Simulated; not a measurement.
# TeSc, a composed functional: a self-consistent calculation at fixed positions

Program: an electronic-structure code (development build), plane waves with its own PAW datasets. The cell is a known structure type with other elements put in, at an estimated volume, with no exact symmetry. It was generated, and needn't be a real material.

## Input

Lengths are in Å, energies in eV and positions fractional. Keys for the starting density, mixing and convergence are left out.

```yaml
crystal:
  lattice:
    - [-0.03431412, 2.77907006, 2.80094073]
    - [2.83007705, 0.02266258, 2.74396403]
    - [2.83085402, 2.72287033, 0.02188561]
  atoms:
    - { symbol: Te, position: [0.467368, 0.509966, 0.534279] }
    - { symbol: Sc, position: [0.979377, 0.110624, 0.972054] }
kpoints:
  mp_grid: { grid: [6, 6, 6], shift: [0.5, 0.5, 0.5] }
magnetization:
  spin_polarized: false
scf:
  occupations: { method: fermi_dirac }
  lower_state_search: "off"
hamiltonian:
  pseudopotentials: { kind: paw }
  xc: { exchange: r2scan, correlation: pbe }
basis:
  ecutwfc: 500
```

## Result

- Free energy: -9136.5849 eV per cell, -4568.2925 eV per atom (its zero depends on the PAW datasets)
- Energy extrapolated to zero smearing: -9136.5642 eV per cell
- Valence electrons: 27
- k-points at the start of the run: 108
- Spin: not polarised

Electrons near each atom are the smooth valence density's integral over a sphere (radii in Å: Te 1.40, Sc 1.40). The spheres may overlap, only waves up to 11 Å⁻¹ are summed, and the values aren't ionic charges.

| Atom | Electrons |
|---|---|
| Te 1 | 14.55 |
| Sc 2 | 9.85 |

Long-wave Fourier components of the smooth valence density, as its integral over the cell times exp(-iG·r), in electrons:

| h k l | d, Å | Re | Im |
|---|---|---|---|
| 1 0 0 | 3.269 | -3.20 | -1.20 |
| 1 1 1 | 3.217 | -3.80 | -1.85 |
| 0 0 1 | 3.181 | -3.15 | 3.32 |
| 0 1 0 | 3.180 | -4.82 | -3.70 |
| 0 1 1 | 2.847 | 13.9 | -5.49 |
| 1 1 0 | 2.760 | 13.5 | -1.94 |
| 1 0 1 | 2.739 | 14.2 | 1.67 |
| 1 0 -1 | 1.994 | 9.46 | 2.25 |
| 1 -1 0 | 1.986 | 8.46 | 4.54 |
| 2 1 1 | 1.973 | 9.61 | -0.24 |
| 1 2 1 | 1.970 | 7.67 | -4.32 |
| 1 1 2 | 1.962 | 9.47 | -2.51 |
| 0 1 -1 | 1.917 | 8.02 | -2.06 |
| 1 -1 -1 | 1.722 | -1.60 | -0.27 |

This state isn't known to be the ground state.
